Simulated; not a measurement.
# WHg2Se4, r2SCAN: a self-consistent calculation at fixed positions

Program: an electronic-structure code (development build), plane waves with its own PAW datasets. The cell is a known structure type with other elements put in, then strained and with its atoms displaced. It was generated, and needn't be a real material.

## Input

Lengths are in Å, energies in eV and positions fractional. Keys for the starting density, mixing and convergence are left out.

```yaml
crystal:
  lattice:
    - [0.044744, 6.100188, 0.021917]
    - [6.098221, 0.044744, -0.007824]
    - [3.078717, 3.0522, -5.629514]
  atoms:
    - { symbol: W, position: [0.998685, 0.989986, 0.016887] }
    - { symbol: Hg, position: [0.997301, 0.53935, 0.971279] }
    - { symbol: Hg, position: [0.487391, 0.995401, 0.997103] }
    - { symbol: Se, position: [0.33997, 0.335999, 0.770703] }
    - { symbol: Se, position: [0.65494, 0.137291, 0.255428] }
    - { symbol: Se, position: [0.899183, 0.881677, 0.771505] }
    - { symbol: Se, position: [0.122628, 0.649957, 0.248462] }
kpoints:
  mp_grid: { grid: [4, 4, 3], shift: [0.0, 0.5, 0.5] }
magnetization:
  spin_polarized: false
scf:
  occupations: { method: fermi_dirac, width: 0.0117 }
  lower_state_search: "off"
hamiltonian:
  pseudopotentials: { kind: paw }
  xc: r2scan
basis:
  ecutwfc: 500
```

## Result

- Free energy: -59963.2244 eV per cell, -8566.1749 eV per atom (its zero depends on the PAW datasets)
- Energy extrapolated to zero smearing: -59963.2225 eV per cell
- Valence electrons: 118
- k-points at the start of the run: 24
- Spin: not polarised

Electrons near each atom are the smooth valence density's integral over a sphere (radii in Å: W 1.40, Hg 1.40, Se 1.40). The spheres may overlap, only waves up to 11 Å⁻¹ are summed, and the values aren't ionic charges.

| Atom | Electrons |
|---|---|
| W 1 | 12.65 |
| Hg 2 | 18.96 |
| Hg 3 | 18.80 |
| Se 4 | 15.25 |
| Se 5 | 15.04 |
| Se 6 | 15.48 |
| Se 7 | 15.22 |

Long-wave Fourier components of the smooth valence density, as its integral over the cell times exp(-iG·r), in electrons:

| h k l | d, Å | Re | Im |
|---|---|---|---|
| 0 0 1 | 5.636 | 48.8 | 1.91 |
| 1 0 0 | 5.381 | 17.1 | -2.65 |
| 0 1 1 | 5.369 | 14.4 | 3.81 |
| 0 1 0 | 5.357 | 15.6 | 3.46 |
| 1 0 1 | 5.348 | 17.1 | 1.25 |
| 1 1 1 | 4.344 | -20.4 | -7.21 |
| 1 -1 0 | 4.281 | -20.5 | -7.94 |
| 1 1 0 | 3.446 | -17.0 | 47.5 |
| 1 1 2 | 3.436 | -27.2 | -49.9 |
| 1 -1 -1 | 3.421 | -16.6 | -48.0 |
| 1 -1 1 | 3.398 | -13.6 | 37.9 |
| 1 0 -1 | 3.210 | 4.05 | -4.08 |
| 0 1 2 | 3.203 | 5.97 | 1.02 |
| 0 1 -1 | 3.195 | 6.37 | 5.29 |

This state isn't known to be the ground state.
